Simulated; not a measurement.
# Ni2Rh2C2, PBE +U: a self-consistent calculation at fixed positions

Program: an electronic-structure code (development build), plane waves with its own PAW datasets. The cell is a known structure type with other elements put in, then strained and with its atoms displaced. It was generated, and needn't be a real material.

## Input

Lengths are in Å, energies in eV and positions fractional. Keys for the starting density, mixing and convergence are left out.

```yaml
crystal:
  lattice:
    - [3.106145, -0.028109, 0.035406]
    - [-0.028109, 3.144657, 0.013444]
    - [0.061414, 0.023319, 5.215658]
  atoms:
    - { symbol: Ni, position: [0.784002, 0.272827, 0.996633] }
    - { symbol: Ni, position: [0.274125, 0.739779, 0.989192] }
    - { symbol: Rh, position: [0.223224, 0.297076, 0.352542] }
    - { symbol: Rh, position: [0.7307, 0.773861, 0.626234] }
    - { symbol: C, position: [0.228232, 0.229179, 0.752514] }
    - { symbol: C, position: [0.739448, 0.741244, 0.238874] }
kpoints:
  mp_grid: { grid: [6, 6, 4], shift: [0.5, 0.5, 0.5] }
magnetization:
  spin_polarized: false
scf:
  occupations: { method: fermi_dirac }
  lower_state_search: "off"
hamiltonian:
  pseudopotentials: { kind: paw }
  xc: pbe
  hubbard:
    projectors: all-electron-ortho-atomic
    sites: [{ species: Ni, l: d, u_eff: 5.4 }]
basis:
  ecutwfc: 420
```

## Result

- Free energy: -24976.3219 eV per cell, -4162.7203 eV per atom (its zero depends on the PAW datasets)
- Energy extrapolated to zero smearing: -24976.2437 eV per cell
- Valence electrons: 78
- k-points at the start of the run: 72
- Spin: not polarised

Electrons near each atom are the smooth valence density's integral over a sphere (radii in Å: Ni 1.38, Rh 1.40, C 1.06). The spheres may overlap, only waves up to 11 Å⁻¹ are summed, and the values aren't ionic charges.

| Atom | Electrons |
|---|---|
| Ni 1 | 19.54 |
| Ni 2 | 19.50 |
| Rh 3 | 16.99 |
| Rh 4 | 16.97 |
| C 5 | 3.97 |
| C 6 | 3.98 |

Eigenvalues of the Hubbard occupation matrices (for one spin):

- Ni 1 3d: 0.83 0.85 0.91 0.92 0.94
- Ni 2 3d: 0.83 0.85 0.91 0.92 0.93

Long-wave Fourier components of the smooth valence density, as its integral over the cell times exp(-iG·r), in electrons:

| h k l | d, Å | Re | Im |
|---|---|---|---|
| 0 0 1 | 5.215 | 14.0 | 0.21 |
| 0 1 0 | 3.144 | -4.31 | 0.49 |
| 1 0 0 | 3.105 | 1.54 | -0.07 |
| 0 1 1 | 2.703 | -12.9 | 2.63 |
| 1 0 1 | 2.696 | -9.30 | -2.85 |
| 0 1 -1 | 2.682 | 8.83 | -4.55 |
| 1 0 -1 | 2.641 | 10.4 | 0.77 |
| 0 0 2 | 2.607 | 18.8 | 1.69 |
| 1 -1 0 | 2.230 | -5.24 | 8.91 |
| 1 1 0 | 2.190 | 3.96 | -4.34 |
| 1 -1 1 | 2.058 | -28.6 | -1.27 |
| 1 -1 -1 | 2.042 | -30.4 | 1.04 |
| 1 1 1 | 2.035 | 30.3 | -3.85 |
| 1 0 2 | 2.020 | 14.6 | 3.53 |

This state isn't known to be the ground state.
